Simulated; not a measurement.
# CuFeSb, r2SCAN: a self-consistent calculation at fixed positions

Program: an electronic-structure code (development build), plane waves with its own PAW datasets. The cell is a known structure type with other elements put in, at an estimated volume. It was generated, and needn't be a real material.

## Input

Lengths are in Å, energies in eV and positions fractional. Keys for the starting density, mixing and convergence are left out.

```yaml
crystal:
  lattice:
    - [0.0, 2.797803, 2.797803]
    - [2.797803, 0.0, 2.797803]
    - [2.797803, 2.797803, 0.0]
  atoms:
    - { symbol: Cu, position: [0.75, 0.75, 0.75] }
    - { symbol: Fe, position: [0.25, 0.25, 0.25] }
    - { symbol: Sb, position: [0.0, 0.0, 0.0] }
kpoints:
  mp_grid: { grid: [6, 6, 6], shift: [0.0, 0.0, 0.0] }
magnetization:
  spin_polarized: false
scf:
  occupations: { method: cold, width: 0.1618 }
  lower_state_search: "off"
hamiltonian:
  pseudopotentials: { kind: paw }
  xc: r2scan
basis:
  ecutwfc: 500
```

## Result

- Free energy: -17613.8891 eV per cell, -5871.2964 eV per atom (its zero depends on the PAW datasets)
- Energy extrapolated to zero smearing: -17613.8845 eV per cell
- Valence electrons: 50
- k-points at the start of the run: 16
- Spin: not polarised

Electrons near each atom are the smooth valence density's integral over a sphere (radii in Å: Cu 1.40, Fe 1.40, Sb 1.40). The spheres may overlap, only waves up to 11 Å⁻¹ are summed, and the values aren't ionic charges.

| Atom | Electrons |
|---|---|
| Cu 1 | 19.00 |
| Fe 2 | 16.09 |
| Sb 3 | 13.78 |

Long-wave Fourier components of the smooth valence density, as the integral over the cell of the density times exp(-iG·r), in electrons:

| h k l | d, Å | Re | Im |
|---|---|---|---|
| 0 0 1 | 3.231 | 9.40 | 3.04 |
| 0 1 0 | 3.231 | 9.40 | 3.04 |
| 1 0 0 | 3.231 | 9.40 | 3.04 |
| 1 1 1 | 3.231 | 9.40 | -3.04 |
| 0 1 1 | 2.798 | -16.7 | 0.00 |
| 1 0 1 | 2.798 | -16.7 | 0.00 |
| 1 1 0 | 2.798 | -16.7 | 0.00 |
| 0 1 -1 | 1.978 | 25.4 | 0.00 |
| 1 0 -1 | 1.978 | 25.4 | 0.00 |
| 1 1 2 | 1.978 | 25.4 | 0.00 |
| 1 2 1 | 1.978 | 25.4 | 0.00 |
| 1 -1 0 | 1.978 | 25.4 | 0.00 |
| 2 1 1 | 1.978 | 25.4 | 0.00 |
| 0 1 2 | 1.687 | 4.61 | -2.78 |

This state isn't known to be the ground state. Spin polarisation was switched off, and a magnetic state may lie much lower.
